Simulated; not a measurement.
# N3SrHf, r2SCAN: a self-consistent calculation at fixed positions

Program: an electronic-structure code (development build), plane waves with its own PAW datasets. The cell is a known structure type with other elements put in, at an estimated volume. It was generated, and needn't be a real material.

## Input

Lengths are in Å, energies in eV and positions fractional. Keys for the starting density, mixing and convergence are left out.

```yaml
crystal:
  lattice:
    - [4.123508, 0.0, 0.0]
    - [0.0, 4.123508, 0.0]
    - [0.0, 0.0, 4.123508]
  atoms:
    - { symbol: "N", position: [0.5, 0.0, 0.0] }
    - { symbol: "N", position: [0.0, 0.5, 0.0] }
    - { symbol: "N", position: [0.0, 0.0, 0.5] }
    - { symbol: Sr, position: [0.5, 0.5, 0.5] }
    - { symbol: Hf, position: [0.0, 0.0, 0.0] }
kpoints:
  mp_grid: { grid: [5, 5, 5], shift: [0.0, 0.0, 0.0] }
magnetization:
  spin_polarized: false
scf:
  occupations: { method: cold, width: 0.0201 }
  lower_state_search: "off"
hamiltonian:
  pseudopotentials: { kind: paw }
  xc: r2scan
basis:
  ecutwfc: 500
```

## Result

- Free energy: -20444.9739 eV per cell, -4088.9948 eV per atom (its zero depends on the PAW datasets)
- Energy extrapolated to zero smearing: -20444.9741 eV per cell
- Valence electrons: 51
- k-points at the start of the run: 10
- Spin: not polarised

Electrons near each atom are the smooth valence density's integral over a sphere (radii in Å: N 1.02, Sr 1.40, Hf 1.40). The spheres may overlap, only waves up to 11 Å⁻¹ are summed, and the values aren't ionic charges.

| Atom | Electrons |
|---|---|
| N 1 | 4.80 |
| N 2 | 4.80 |
| N 3 | 4.80 |
| Sr 4 | 8.03 |
| Hf 5 | 24.89 |

Long-wave Fourier components of the smooth valence density, as its integral over the cell times exp(-iG·r), in electrons:

| h k l | d, Å | Re | Im |
|---|---|---|---|
| 0 0 1 | 4.123 | 18.4 | 0.00 |
| 0 1 0 | 4.123 | 18.4 | 0.00 |
| 1 0 0 | 4.123 | 18.4 | 0.00 |
| 0 1 1 | 2.916 | 18.2 | 0.00 |
| 0 1 -1 | 2.916 | 18.2 | 0.00 |
| 1 0 1 | 2.916 | 18.2 | 0.00 |
| 1 0 -1 | 2.916 | 18.2 | 0.00 |
| 1 1 0 | 2.916 | 18.2 | 0.00 |
| 1 -1 0 | 2.916 | 18.2 | 0.00 |
| 1 1 1 | 2.381 | 3.22 | 0.00 |
| 1 1 -1 | 2.381 | 3.22 | 0.00 |
| 1 -1 1 | 2.381 | 3.22 | 0.00 |
| 1 -1 -1 | 2.381 | 3.22 | 0.00 |
| 0 0 2 | 2.062 | 21.6 | 0.00 |

This state isn't known to be the ground state.
